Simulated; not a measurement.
# Ba2Mo2O7, PBE: a self-consistent calculation at fixed positions

Program: an electronic-structure code (development build), plane waves with its own PAW datasets. The cell is a crystal's, with a point defect. It was generated, and needn't be a real material.

## Input

Lengths are in Å, energies in eV and positions fractional. Keys for the starting density, mixing and convergence are left out.

```yaml
crystal:
  lattice:
    - [0.010836, 5.548314, -0.015792]
    - [5.548583, 0.010836, -0.00968]
    - [2.790828, 2.797714, -6.390847]
  atoms:
    - { symbol: Ba, position: [0.876106, 0.624708, 0.752905] }
    - { symbol: Ba, position: [0.121668, 0.378244, 0.24877] }
    - { symbol: Mo, position: [0.379996, 0.123005, 0.747179] }
    - { symbol: Mo, position: [0.631549, 0.879902, 0.250786] }
    - { symbol: O, position: [0.182432, 0.280337, 0.895122] }
    - { symbol: O, position: [0.417833, 0.822631, 0.899916] }
    - { symbol: O, position: [0.322556, 0.692155, 0.402704] }
    - { symbol: O, position: [0.813727, 0.720843, 0.097674] }
    - { symbol: O, position: [0.220302, 0.085446, 0.603587] }
    - { symbol: O, position: [0.587877, 0.179546, 0.100212] }
    - { symbol: O, position: [0.679582, 0.313219, 0.601344] }
kpoints:
  mp_grid: { grid: [4, 4, 3], shift: [0.0, 0.0, 0.5] }
magnetization:
  spin_polarized: false
scf:
  occupations: { method: fermi_dirac }
  lower_state_search: "off"
hamiltonian:
  pseudopotentials: { kind: paw }
  xc: pbe
basis:
  ecutwfc: 420
```

## Result

- Free energy: -25790.6932 eV per cell, -2344.6085 eV per atom (its zero depends on the PAW datasets)
- Energy extrapolated to zero smearing: -25790.6919 eV per cell
- Valence electrons: 90
- k-points at the start of the run: 26
- Spin: not polarised

Electrons near each atom are the smooth valence density's integral over a sphere (radii in Å: Ba 1.40, Mo 1.40, O 0.95). The spheres may overlap, only waves up to 11 Å⁻¹ are summed, and the values aren't ionic charges.

| Atom | Electrons |
|---|---|
| Ba 1 | 7.35 |
| Ba 2 | 7.35 |
| Mo 3 | 15.30 |
| Mo 4 | 14.34 |
| O 5 | 5.79 |
| O 6 | 5.83 |
| O 7 | 5.77 |
| O 8 | 5.77 |
| O 9 | 5.83 |
| O 10 | 5.80 |
| O 11 | 5.84 |

Long-wave Fourier components of the smooth valence density, as its integral over the cell times exp(-iG·r), in electrons:

| h k l | d, Å | Re | Im |
|---|---|---|---|
| 0 0 1 | 6.378 | 4.48 | 3.68 |
| 1 0 1 | 5.098 | 12.4 | 4.82 |
| 0 1 1 | 5.095 | 15.7 | 4.90 |
| 0 1 0 | 5.082 | 9.85 | -2.72 |
| 1 0 0 | 5.077 | -14.7 | -4.43 |
| 1 1 1 | 3.931 | -3.73 | 2.62 |
| 1 -1 0 | 3.916 | -4.11 | -3.50 |
| 1 0 2 | 3.384 | 19.5 | -2.01 |
| 0 1 2 | 3.381 | -15.9 | -3.92 |
| 0 1 -1 | 3.369 | -11.8 | -0.14 |
| 1 0 -1 | 3.366 | -12.9 | 3.90 |
| 1 1 2 | 3.356 | 32.2 | -0.74 |
| 1 -1 1 | 3.339 | 27.4 | 4.69 |
| 1 1 0 | 3.337 | -25.5 | -4.00 |

This state isn't known to be the ground state.
